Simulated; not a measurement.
# S3SeLa2K2, r2SCAN: a self-consistent calculation at fixed positions

Program: an electronic-structure code (development build), plane waves with its own PAW datasets. The cell is a crystal's, with a point defect. It was generated, and needn't be a real material.

## Input

Lengths are in Å, energies in eV and positions fractional. Keys for the starting density, mixing and convergence are left out.

```yaml
crystal:
  lattice:
    - [6.609415, 3.823677, 0.006257]
    - [-2.198985, 3.816482, 0.005409]
    - [-2.200335, 1.282085, 7.55655]
  atoms:
    - { symbol: S, position: [0.109746, 0.659834, 0.699271] }
    - { symbol: S, position: [0.616292, 0.178314, 0.756182] }
    - { symbol: Se, position: [0.413799, 0.850689, 0.293487] }
    - { symbol: S, position: [0.822234, 0.42331, 0.302819] }
    - { symbol: La, position: [0.261477, 0.29254, 0.438551] }
    - { symbol: La, position: [0.70238, 0.719656, 0.525312] }
    - { symbol: K, position: [0.967514, 0.120637, 0.949957] }
    - { symbol: K, position: [0.505268, 0.509605, 0.998925] }
kpoints:
  mp_grid: { grid: [3, 4, 3], shift: [0.5, 0.5, 0.5] }
magnetization:
  spin_polarized: false
scf:
  occupations: { method: fermi_dirac }
  lower_state_search: "off"
hamiltonian:
  pseudopotentials: { kind: paw }
  xc: r2scan
basis:
  ecutwfc: 500
```

## Result

- Free energy: -23823.9886 eV per cell, -2977.9986 eV per atom (its zero depends on the PAW datasets)
- Energy extrapolated to zero smearing: -23823.9885 eV per cell
- Valence electrons: 74
- k-points at the start of the run: 18
- Spin: not polarised

Electrons near each atom are the smooth valence density's integral over a sphere (radii in Å: S 1.32, Se 1.40, La 1.40, K 1.40). The spheres may overlap, only waves up to 11 Å⁻¹ are summed, and the values aren't ionic charges.

| Atom | Electrons |
|---|---|
| S 1 | 5.22 |
| S 2 | 5.37 |
| Se 3 | 15.36 |
| S 4 | 5.29 |
| La 5 | 8.08 |
| La 6 | 8.24 |
| K 7 | 7.85 |
| K 8 | 7.86 |

Long-wave Fourier components of the smooth valence density, as its integral over the cell times exp(-iG·r), in electrons:

| h k l | d, Å | Re | Im |
|---|---|---|---|
| 0 0 1 | 7.555 | -9.08 | -8.33 |
| 1 0 0 | 7.532 | -13.7 | -1.07 |
| 1 0 -1 | 5.835 | 11.1 | -8.67 |
| 1 0 1 | 4.943 | -3.90 | 14.4 |
| 0 1 1 | 4.231 | 7.62 | -10.3 |
| 0 1 0 | 4.226 | -0.94 | 4.61 |
| 0 0 2 | 3.777 | -0.32 | 12.7 |
| 2 0 0 | 3.766 | 6.26 | 6.32 |
| 1 1 0 | 3.763 | 1.73 | -13.4 |
| 1 -1 -1 | 3.760 | 0.26 | -4.07 |
| 1 0 -2 | 3.624 | 0.80 | 7.38 |
| 1 1 1 | 3.622 | -0.09 | 5.95 |
| 2 0 -1 | 3.616 | -1.11 | 0.63 |
| 1 -1 0 | 3.612 | -1.35 | 6.66 |

This state isn't known to be the ground state.
